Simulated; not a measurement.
# ZrBr2, a composed functional: a self-consistent calculation at fixed positions

Program: an electronic-structure code (development build), plane waves with its own PAW datasets. The cell is a known structure type with other elements put in, at an estimated volume. It was generated, and needn't be a real material.

## Input

Lengths are in Å, energies in eV and positions fractional. Keys for the starting density, mixing and convergence are left out.

```yaml
crystal:
  lattice:
    - [1.966316, 3.405756, 0.0]
    - [-1.966316, 3.405756, 0.0]
    - [0.0, 0.0, 6.337711]
  atoms:
    - { symbol: Zr, position: [0.0, 0.0, 0.0] }
    - { symbol: Br, position: [0.33333, 0.33334, 0.2492] }
    - { symbol: Br, position: [0.66667, 0.66666, 0.7508] }
kpoints:
  mp_grid: { grid: [3, 3, 2], shift: [0, 0, 0] }
magnetization:
  spin_polarized: false
scf:
  occupations: { method: fermi_dirac, width: 0.0888 }
hamiltonian:
  pseudopotentials: { kind: paw }
  xc:
    exchange: pbe
    correlation: pbe
    exx: { coeff: 0.484, omega: 0.255 }
basis:
  ecutwfc: 420
```

## Result

The hybrid ran on the mesh above. Its free energy and density were then corrected to a 5×5×3 mesh, by adding the change that a PBE run showed between the two meshes.

- Free energy: -9765.0140 eV per cell, -3255.0047 eV per atom (its zero depends on the PAW datasets)
- Valence electrons: 26
- k-points at the start of the run: 6
- Spin: not polarised

Electrons near each atom are the smooth valence density's integral over a sphere (radii in Å: Zr 1.40, Br 1.40). The spheres may overlap, only waves up to 11 Å⁻¹ are summed, and the values aren't ionic charges.

| Atom | Electrons |
|---|---|
| Zr 1 | 9.89 |
| Br 2 | 6.19 |
| Br 3 | 6.19 |

Long-wave Fourier components of the smooth valence density, as the integral over the cell of the density times exp(-iG·r), in electrons:

| h k l | d, Å | Re | Im |
|---|---|---|---|
| 0 0 1 | 6.338 | 9.91 | 0.00 |
| 0 1 0 | 3.406 | 3.19 | 0.00 |
| 1 0 0 | 3.406 | 3.19 | 0.00 |
| 1 1 0 | 3.406 | 3.19 | 0.00 |
| 0 0 2 | 3.169 | -0.05 | 0.00 |
| 0 1 1 | 3.000 | 0.91 | 0.00 |
| 0 1 -1 | 3.000 | 10.7 | 0.00 |
| 1 0 1 | 3.000 | 0.91 | 0.00 |
| 1 0 -1 | 3.000 | 10.7 | 0.00 |
| 1 1 1 | 3.000 | 10.7 | 0.00 |
| 1 1 -1 | 3.000 | 0.91 | 0.00 |
| 0 1 2 | 2.320 | 5.53 | 0.00 |
| 0 1 -2 | 2.320 | 5.62 | 0.00 |
| 1 0 2 | 2.320 | 5.53 | 0.00 |

This state isn't known to be the ground state.
